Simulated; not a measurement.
# SiLuAu, r2SCAN: a self-consistent calculation at fixed positions

Program: an electronic-structure code (development build), plane waves with its own PAW datasets. The cell is a known structure type with other elements put in, then strained and with its atoms displaced. It was generated, and needn't be a real material.

## Input

Lengths are in Å, energies in eV and positions fractional. Keys for the starting density, mixing and convergence are left out.

```yaml
crystal:
  lattice:
    - [-0.130455, 3.192569, 3.127535]
    - [3.051169, -0.037386, 3.034467]
    - [3.103742, 3.152074, -0.089959]
  atoms:
    - { symbol: Si, position: [0.011625, 0.99217, 0.989554] }
    - { symbol: Lu, position: [0.494589, 0.471937, 0.546909] }
    - { symbol: Au, position: [0.201858, 0.280095, 0.258214] }
kpoints:
  mp_grid: { grid: [5, 5, 5], shift: [0.5, 0.5, 0.0] }
magnetization:
  spin_polarized: false
scf:
  occupations: { method: fermi_dirac }
  lower_state_search: "off"
hamiltonian:
  pseudopotentials: { kind: paw }
  xc: r2scan
basis:
  ecutwfc: 500
```

## Result

- Free energy: -28548.1966 eV per cell, -9516.0655 eV per atom (its zero depends on the PAW datasets)
- Energy extrapolated to zero smearing: -28548.1945 eV per cell
- Valence electrons: 48
- k-points at the start of the run: 63
- Spin: not polarised

Electrons near each atom are the smooth valence density's integral over a sphere (radii in Å: Si 1.40, Lu 1.40, Au 1.40). The spheres may overlap, only waves up to 11 Å⁻¹ are summed, and the values aren't ionic charges.

| Atom | Electrons |
|---|---|
| Si 1 | 3.27 |
| Lu 2 | 23.01 |
| Au 3 | 18.21 |

Long-wave Fourier components of the smooth valence density, as the integral over the cell of the density times exp(-iG·r), in electrons:

| h k l | d, Å | Re | Im |
|---|---|---|---|
| 1 0 0 | 3.742 | -13.3 | -14.0 |
| 0 0 1 | 3.680 | -17.2 | -8.00 |
| 0 1 0 | 3.596 | -19.5 | -16.5 |
| 1 1 1 | 3.540 | -17.9 | 15.0 |
| 1 0 1 | 3.190 | 6.50 | -7.64 |
| 0 1 1 | 3.138 | 6.88 | 0.95 |
| 1 1 0 | 3.122 | 6.33 | 2.28 |
| 1 0 -1 | 2.281 | 21.6 | 7.50 |
| 1 -1 0 | 2.265 | 21.6 | 1.98 |
| 0 1 -1 | 2.231 | 20.8 | 5.17 |
| 2 1 1 | 2.231 | 21.8 | 2.23 |
| 1 1 2 | 2.210 | 21.1 | -5.01 |
| 1 2 1 | 2.151 | 21.3 | 0.24 |
| 2 0 1 | 1.941 | -15.5 | 8.27 |

This state isn't known to be the ground state.
